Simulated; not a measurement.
# YSb2Ir2, PBE: a self-consistent calculation at fixed positions

Program: an electronic-structure code (development build), plane waves with its own PAW datasets. The cell is a known structure type with other elements put in, then strained and with its atoms displaced. It was generated, and needn't be a real material.

## Input

Lengths are in Å, energies in eV and positions fractional. Keys for the starting density, mixing and convergence are left out.

```yaml
crystal:
  lattice:
    - [0.033765, 4.357854, 0.001252]
    - [4.391517, 0.033765, -0.010035]
    - [2.225123, 2.194253, -5.502686]
  atoms:
    - { symbol: "Y", position: [0.995968, 0.912882, 0.024509] }
    - { symbol: Sb, position: [0.385617, 0.415752, 0.232245] }
    - { symbol: Sb, position: [0.590376, 0.569228, 0.75335] }
    - { symbol: Ir, position: [0.740024, 0.195609, 0.476655] }
    - { symbol: Ir, position: [0.262671, 0.697312, 0.562584] }
kpoints:
  mp_grid: { grid: [5, 5, 4], shift: [0.5, 0.0, 0.0] }
magnetization:
  spin_polarized: false
scf:
  occupations: { method: fermi_dirac }
  lower_state_search: "off"
hamiltonian:
  pseudopotentials: { kind: paw }
  xc: pbe
basis:
  ecutwfc: 420
```

## Result

- Free energy: -40687.2789 eV per cell, -8137.4558 eV per atom (its zero depends on the PAW datasets)
- Energy extrapolated to zero smearing: -40687.2219 eV per cell
- Valence electrons: 75
- k-points at the start of the run: 51
- Spin: not polarised

Electrons near each atom are the smooth valence density's integral over a sphere (radii in Å: Y 1.40, Sb 1.40, Ir 1.40). The spheres may overlap, only waves up to 11 Å⁻¹ are summed, and the values aren't ionic charges.

| Atom | Electrons |
|---|---|
| Y 1 | 8.81 |
| Sb 2 | 13.46 |
| Sb 3 | 13.91 |
| Ir 4 | 16.07 |
| Ir 5 | 16.38 |

Long-wave Fourier components of the smooth valence density, as its integral over the cell times exp(-iG·r), in electrons:

| h k l | d, Å | Re | Im |
|---|---|---|---|
| 0 0 1 | 5.498 | -17.6 | 2.19 |
| 0 1 1 | 4.084 | -11.7 | 0.20 |
| 0 1 0 | 4.072 | -13.3 | 2.79 |
| 1 0 0 | 4.052 | -12.2 | -1.16 |
| 1 0 1 | 4.050 | 1.24 | -3.70 |
| 1 1 1 | 3.117 | 2.57 | 1.11 |
| 1 -1 0 | 3.069 | 3.19 | 4.81 |
| 0 1 2 | 2.820 | 28.0 | 3.95 |
| 0 1 -1 | 2.808 | 14.8 | 5.31 |
| 1 0 -1 | 2.806 | 10.1 | 0.71 |
| 1 0 2 | 2.804 | 5.84 | 3.39 |
| 0 0 2 | 2.749 | 3.16 | -6.77 |
| 1 1 2 | 2.715 | 14.1 | 1.26 |
| 1 1 0 | 2.708 | 27.7 | 9.06 |

This state isn't known to be the ground state.
